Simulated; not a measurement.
# LaO6N3, r2SCAN: a self-consistent calculation at fixed positions

Program: an electronic-structure code (development build), plane waves with its own PAW datasets. The cell is strained, with displaced atoms. It was generated, and needn't be a real material.

## Input

Lengths are in Å, energies in eV and positions fractional. Keys for the starting density, mixing and convergence are left out.

```yaml
crystal:
  lattice:
    - [5.052517, 2.967711, 1.184982]
    - [-5.201597, 3.100125, 1.467565]
    - [0.040134, -6.082334, 1.358841]
  atoms:
    - { symbol: La, position: [0.274824, 0.275949, 0.286864] }
    - { symbol: O, position: [0.544676, 0.140627, 0.133825] }
    - { symbol: O, position: [0.163174, 0.573885, 0.174768] }
    - { symbol: O, position: [0.15624, 0.163671, 0.567622] }
    - { symbol: O, position: [0.609318, 0.87021, 0.871307] }
    - { symbol: O, position: [0.873053, 0.606359, 0.875497] }
    - { symbol: O, position: [0.852447, 0.847733, 0.593782] }
    - { symbol: "N", position: [0.419771, 0.882916, 0.883053] }
    - { symbol: "N", position: [0.872919, 0.416819, 0.883506] }
    - { symbol: "N", position: [0.876323, 0.87202, 0.404327] }
kpoints:
  mp_grid: { grid: [5, 5, 5], shift: [0.0, 0.5, 0.0] }
magnetization:
  spin_polarized: false
scf:
  occupations: { method: fermi_dirac }
  lower_state_search: "off"
hamiltonian:
  pseudopotentials: { kind: paw }
  xc: r2scan
basis:
  ecutwfc: 500
```

## Result

- Free energy: -10824.3119 eV per cell, -1082.4312 eV per atom (its zero depends on the PAW datasets)
- Energy extrapolated to zero smearing: -10824.3118 eV per cell
- Valence electrons: 62
- k-points at the start of the run: 63
- Spin: not polarised

Electrons near each atom are the smooth valence density's integral over a sphere (radii in Å: La 1.40, O 0.95, N 1.02). The spheres may overlap, only waves up to 11 Å⁻¹ are summed, and the values aren't ionic charges.

| Atom | Electrons |
|---|---|
| La 1 | 8.16 |
| O 2 | 6.19 |
| O 3 | 6.01 |
| O 4 | 6.02 |
| O 5 | 6.18 |
| O 6 | 6.15 |
| O 7 | 5.91 |
| N 8 | 6.55 |
| N 9 | 6.20 |
| N 10 | 5.84 |

Long-wave Fourier components of the smooth valence density, as its integral over the cell times exp(-iG·r), in electrons:

| h k l | d, Å | Re | Im |
|---|---|---|---|
| 0 1 -1 | 5.285 | 4.60 | 0.12 |
| 1 0 -1 | 5.167 | 4.23 | 1.48 |
| 1 -1 0 | 5.120 | 4.18 | -0.32 |
| 0 1 0 | 3.724 | 4.60 | 2.78 |
| 0 0 1 | 3.679 | 4.82 | 1.34 |
| 1 0 0 | 3.580 | 4.05 | 1.78 |
| 1 -1 -1 | 3.046 | -20.1 | -0.45 |
| 1 1 -2 | 3.038 | -10.2 | 2.68 |
| 1 -2 1 | 3.009 | -9.30 | 2.75 |
| 1 1 -1 | 2.997 | -18.4 | 0.09 |
| 2 -1 -1 | 2.944 | -10.3 | -3.38 |
| 1 -1 1 | 2.933 | -19.1 | -0.89 |
| 0 2 -1 | 2.654 | 13.2 | -4.00 |
| 1 -2 0 | 2.649 | 10.6 | 4.68 |

This state isn't known to be the ground state.
